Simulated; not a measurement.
# La4Ag4S8, r2SCAN: a self-consistent calculation at fixed positions

Program: an electronic-structure code (development build), plane waves with its own PAW datasets. The cell is a known structure type with other elements put in, then strained and with its atoms displaced. It was generated, and needn't be a real material.

## Input

Lengths are in Å, energies in eV and positions fractional. Keys for the starting density, mixing and convergence are left out.

```yaml
crystal:
  lattice:
    - [12.984958, 0.296569, -0.273383]
    - [0.088034, 4.038772, 0.016409]
    - [-0.128547, 0.025992, 6.524548]
  atoms:
    - { symbol: La, position: [0.133601, 0.249535, 0.499881] }
    - { symbol: La, position: [0.36538, 0.733145, 0.994364] }
    - { symbol: La, position: [0.636102, 0.257771, 0.01168] }
    - { symbol: La, position: [0.86024, 0.754248, 0.510129] }
    - { symbol: Ag, position: [0.448169, 0.245326, 0.394198] }
    - { symbol: Ag, position: [0.05465, 0.75533, 0.900967] }
    - { symbol: Ag, position: [0.950998, 0.254458, 0.104419] }
    - { symbol: Ag, position: [0.549199, 0.757162, 0.610237] }
    - { symbol: S, position: [0.29224, 0.257713, 0.223008] }
    - { symbol: S, position: [0.21222, 0.752887, 0.72153] }
    - { symbol: S, position: [0.79529, 0.261662, 0.284938] }
    - { symbol: S, position: [0.703169, 0.73505, 0.775911] }
    - { symbol: S, position: [0.459241, 0.252601, 0.763136] }
    - { symbol: S, position: [0.034692, 0.757915, 0.246117] }
    - { symbol: S, position: [0.958813, 0.267054, 0.737501] }
    - { symbol: S, position: [0.53446, 0.747634, 0.232855] }
kpoints:
  mp_grid: { grid: [2, 5, 3], shift: [0.5, 0.5, 0.5] }
magnetization:
  spin_polarized: false
scf:
  occupations: { method: fermi_dirac }
  lower_state_search: "off"
hamiltonian:
  pseudopotentials: { kind: paw }
  xc: r2scan
basis:
  ecutwfc: 500
```

## Result

- Free energy: -62742.2121 eV per cell, -3921.3883 eV per atom (its zero depends on the PAW datasets)
- Energy extrapolated to zero smearing: -62742.2121 eV per cell
- Valence electrons: 168
- k-points at the start of the run: 15
- Spin: not polarised

Electrons near each atom are the smooth valence density's integral over a sphere (radii in Å: La 1.40, Ag 1.40, S 1.32). The spheres may overlap, only waves up to 11 Å⁻¹ are summed, and the values aren't ionic charges.

| Atom | Electrons |
|---|---|
| La 1 | 8.31 |
| La 2 | 8.40 |
| La 3 | 8.34 |
| La 4 | 8.36 |
| Ag 5 | 18.39 |
| Ag 6 | 18.35 |
| Ag 7 | 18.37 |
| Ag 8 | 18.39 |
| S 9 | 5.63 |
| S 10 | 5.65 |
| S 11 | 5.67 |
| S 12 | 5.68 |
| S 13 | 5.62 |
| S 14 | 5.69 |
| S 15 | 5.62 |
| S 16 | 5.63 |

Long-wave Fourier components of the smooth valence density, as its integral over the cell times exp(-iG·r), in electrons:

| h k l | d, Å | Re | Im |
|---|---|---|---|
| 1 0 0 | 12.967 | -0.46 | -0.71 |
| 0 0 1 | 6.520 | 1.21 | 0.15 |
| 2 0 0 | 6.484 | 50.8 | 0.34 |
| 1 0 -1 | 5.924 | 27.2 | 0.03 |
| 1 0 1 | 5.732 | 27.2 | -1.59 |
| 2 0 -1 | 4.695 | -21.6 | -0.97 |
| 2 0 1 | 4.506 | 24.0 | -2.39 |
| 3 0 0 | 4.322 | -0.48 | -1.43 |
| 0 1 0 | 4.036 | -0.74 | -0.01 |
| 1 1 0 | 3.903 | -0.03 | -1.23 |
| 1 -1 0 | 3.805 | -0.50 | 0.16 |
| 3 0 -1 | 3.673 | 45.5 | 1.30 |
| 3 0 1 | 3.537 | 42.8 | -1.60 |
| 2 1 0 | 3.497 | 27.7 | -1.57 |

This state isn't known to be the ground state.
